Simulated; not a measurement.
# Ag3Ti3Y3, PBE: a self-consistent calculation at fixed positions

Program: an electronic-structure code (development build), plane waves with its own PAW datasets. The cell is a known structure type with other elements put in, then strained and with its atoms displaced. It was generated, and needn't be a real material.

## Input

Lengths are in Å, energies in eV and positions fractional. Keys for the starting density, mixing and convergence are left out.

```yaml
crystal:
  lattice:
    - [3.673338, 6.384751, 0.020147]
    - [-3.706254, 6.403756, 0.007275]
    - [0.006232, 0.007664, 3.565987]
  atoms:
    - { symbol: Ag, position: [0.994424, 0.008043, 0.516233] }
    - { symbol: Ti, position: [0.250516, 0.760773, 0.024268] }
    - { symbol: Ti, position: [0.74565, 0.007347, 0.993529] }
    - { symbol: Ti, position: [0.013825, 0.249013, 0.996223] }
    - { symbol: Ag, position: [0.341612, 0.322742, 0.989856] }
    - { symbol: Ag, position: [0.670433, 0.660791, 0.001821] }
    - { symbol: "Y", position: [0.58677, 0.401769, 0.506445] }
    - { symbol: "Y", position: [0.416993, 0.998641, 0.501723] }
    - { symbol: "Y", position: [0.993306, 0.596134, 0.507783] }
kpoints:
  mp_grid: { grid: [3, 3, 5], shift: [0.5, 0.0, 0.5] }
magnetization:
  spin_polarized: false
scf:
  occupations: { method: fermi_dirac }
  lower_state_search: "off"
hamiltonian:
  pseudopotentials: { kind: paw }
  xc: pbe
basis:
  ecutwfc: 420
```

## Result

- Free energy: -41813.8893 eV per cell, -4645.9877 eV per atom (its zero depends on the PAW datasets)
- Energy extrapolated to zero smearing: -41813.6422 eV per cell
- Valence electrons: 126
- k-points at the start of the run: 23
- Spin: not polarised

Electrons near each atom are the smooth valence density's integral over a sphere (radii in Å: Ag 1.40, Ti 1.40, Y 1.40). The spheres may overlap, only waves up to 11 Å⁻¹ are summed, and the values aren't ionic charges.

| Atom | Electrons |
|---|---|
| Ag 1 | 18.60 |
| Ti 2 | 10.93 |
| Ti 3 | 11.02 |
| Ti 4 | 10.97 |
| Ag 5 | 18.46 |
| Ag 6 | 18.43 |
| Y 7 | 9.11 |
| Y 8 | 9.14 |
| Y 9 | 9.09 |

Long-wave Fourier components of the smooth valence density, as its integral over the cell times exp(-iG·r), in electrons:

| h k l | d, Å | Re | Im |
|---|---|---|---|
| 0 1 0 | 6.406 | 6.00 | -2.28 |
| 1 1 0 | 6.394 | 3.39 | -0.33 |
| 1 0 0 | 6.377 | 3.20 | 0.92 |
| 1 2 0 | 3.700 | 28.1 | 4.83 |
| 1 -1 0 | 3.690 | 26.2 | 1.78 |
| 2 1 0 | 3.683 | 24.2 | -5.31 |
| 0 0 1 | 3.566 | 19.9 | 2.10 |
| 0 2 0 | 3.203 | 1.29 | -2.39 |
| 2 2 0 | 3.197 | 3.21 | 0.32 |
| 2 0 0 | 3.189 | 4.00 | 0.52 |
| 1 1 1 | 3.120 | -16.1 | -1.28 |
| 1 0 1 | 3.119 | -15.6 | 0.31 |
| 0 1 -1 | 3.117 | -16.1 | -1.33 |
| 0 1 1 | 3.115 | -11.6 | 0.50 |

This state isn't known to be the ground state.
